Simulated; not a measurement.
# Rb2Cu4O4, r2SCAN: a self-consistent calculation at fixed positions

Program: an electronic-structure code (development build), plane waves with its own PAW datasets. The cell is a known structure type with other elements put in, at an estimated volume. It was generated, and needn't be a real material.

## Input

Lengths are in Å, energies in eV and positions fractional. Keys for the starting density, mixing and convergence are left out.

```yaml
crystal:
  lattice:
    - [0.0, 6.530121, 0.0]
    - [5.961487, 0.0, 0.0]
    - [2.980743, 3.26506, -4.836088]
  atoms:
    - { symbol: Rb, position: [0.359, 0.109, 0.782] }
    - { symbol: Rb, position: [0.641, 0.891, 0.218] }
    - { symbol: Cu, position: [0.5, 0.5, 0.0] }
    - { symbol: Cu, position: [0.0, 0.5, 0.0] }
    - { symbol: O, position: [0.834, 0.298, 0.404] }
    - { symbol: O, position: [0.262, 0.298, 0.404] }
    - { symbol: O, position: [0.166, 0.702, 0.596] }
    - { symbol: O, position: [0.738, 0.702, 0.596] }
    - { symbol: Cu, position: [0.0, 0.0, 0.5] }
    - { symbol: Cu, position: [0.0, 0.5, 0.5] }
kpoints:
  mp_grid: { grid: [4, 4, 4], shift: [0.0, 0.0, 0.5] }
magnetization:
  spin_polarized: false
scf:
  occupations: { method: fermi_dirac }
  lower_state_search: "off"
hamiltonian:
  pseudopotentials: { kind: paw }
  xc: r2scan
basis:
  ecutwfc: 500
```

## Result

- Free energy: -35351.8484 eV per cell, -3535.1848 eV per atom (its zero depends on the PAW datasets)
- Energy extrapolated to zero smearing: -35351.7396 eV per cell
- Valence electrons: 118
- k-points at the start of the run: 17
- Spin: not polarised

Electrons near each atom are the smooth valence density's integral over a sphere (radii in Å: Rb 1.40, Cu 1.40, O 0.95). The spheres may overlap, only waves up to 11 Å⁻¹ are summed, and the values aren't ionic charges.

| Atom | Electrons |
|---|---|
| Rb 1 | 7.48 |
| Rb 2 | 7.48 |
| Cu 3 | 18.50 |
| Cu 4 | 18.50 |
| O 5 | 5.57 |
| O 6 | 5.57 |
| O 7 | 5.57 |
| O 8 | 5.57 |
| Cu 9 | 18.43 |
| Cu 10 | 18.43 |

Long-wave Fourier components of the smooth valence density, as its integral over the cell times exp(-iG·r), in electrons:

| h k l | d, Å | Re | Im |
|---|---|---|---|
| 1 0 0 | 5.412 | 30.6 | 0.00 |
| 1 0 1 | 5.412 | -30.6 | 0.00 |
| 0 1 0 | 5.075 | -30.7 | 0.00 |
| 0 1 1 | 5.075 | -30.7 | 0.00 |
| 0 0 1 | 4.836 | -15.6 | 0.00 |
| 2 0 1 | 3.265 | 7.91 | 0.00 |
| 1 1 0 | 3.256 | -11.4 | 0.00 |
| 1 -1 1 | 3.256 | 11.4 | 0.00 |
| 1 1 2 | 3.256 | 11.4 | 0.00 |
| 1 -1 -1 | 3.256 | -11.4 | 0.00 |
| 0 2 1 | 2.981 | 26.3 | 0.00 |
| 1 0 -1 | 2.891 | -37.9 | 0.00 |
| 1 0 2 | 2.891 | 37.9 | 0.00 |
| 0 1 -1 | 2.836 | -18.4 | 0.00 |

This state isn't known to be the ground state.
